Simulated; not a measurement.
# ScSi2RhAl2Li, PBE: a self-consistent calculation at fixed positions

Program: an electronic-structure code (development build), plane waves with its own PAW datasets. The cell is a stack of two films. It was generated, and needn't be a real material.

## Input

Lengths are in Å, energies in eV and positions fractional. Keys for the starting density, mixing and convergence are left out.

```yaml
crystal:
  lattice:
    - [3.965021, -0.027386, -0.009531]
    - [-1.952428, -4.546828, -0.021779]
    - [-0.015404, 0.039056, 6.497323]
  atoms:
    - { symbol: Sc, position: [0.2865, 0.284849, 0.212597] }
    - { symbol: Si, position: [0.638025, 0.870778, 0.113962] }
    - { symbol: Si, position: [0.008908, 0.748226, 0.28342] }
    - { symbol: Rh, position: [0.711658, 0.333736, 0.68759] }
    - { symbol: Al, position: [0.301359, 0.611667, 0.559692] }
    - { symbol: Al, position: [0.955476, 0.037458, 0.76865] }
    - { symbol: Li, position: [0.356824, 0.698422, 0.890568] }
kpoints:
  mp_grid: { grid: [5, 4, 3], shift: [0.0, 0.5, 0.0] }
magnetization:
  spin_polarized: false
scf:
  occupations: { method: fermi_dirac }
hamiltonian:
  pseudopotentials: { kind: paw }
  xc: pbe
basis:
  ecutwfc: 420
```

## Result

- Free energy: -11087.6783 eV per cell, -1583.9540 eV per atom (its zero depends on the PAW datasets)
- Energy extrapolated to zero smearing: -11087.6302 eV per cell
- Valence electrons: 45
- k-points at the start of the run: 30
- Spin: not polarised

Electrons near each atom are the smooth valence density's integral over a sphere (radii in Å: Sc 1.40, Si 1.40, Rh 1.40, Al 1.40, Li 1.40). The spheres may overlap, only waves up to 11 Å⁻¹ are summed, and the values aren't ionic charges.

| Atom | Electrons |
|---|---|
| Sc 1 | 9.67 |
| Si 2 | 3.83 |
| Si 3 | 3.68 |
| Rh 4 | 16.39 |
| Al 5 | 2.37 |
| Al 6 | 2.49 |
| Li 7 | 3.69 |

Long-wave Fourier components of the smooth valence density, as its integral over the cell times exp(-iG·r), in electrons:

| h k l | d, Å | Re | Im |
|---|---|---|---|
| 0 0 1 | 6.497 | -1.65 | 4.44 |
| 0 1 0 | 4.560 | -7.60 | -13.2 |
| 0 1 -1 | 3.753 | -1.03 | 8.90 |
| 0 1 1 | 3.712 | 7.50 | -0.73 |
| 1 0 0 | 3.654 | -4.68 | 3.91 |
| 1 -1 0 | 3.618 | -2.29 | -5.42 |
| 0 0 2 | 3.248 | -15.0 | -10.3 |
| 1 0 -1 | 3.197 | 13.9 | -3.50 |
| 1 0 1 | 3.173 | -15.8 | -7.41 |
| 1 -1 1 | 3.162 | 9.38 | -9.27 |
| 1 -1 -1 | 3.160 | -0.80 | 19.2 |
| 0 1 -2 | 2.661 | 13.8 | 7.66 |
| 0 1 2 | 2.631 | -5.48 | 13.8 |
| 1 0 -2 | 2.439 | -3.62 | -3.19 |

This state isn't known to be the ground state.
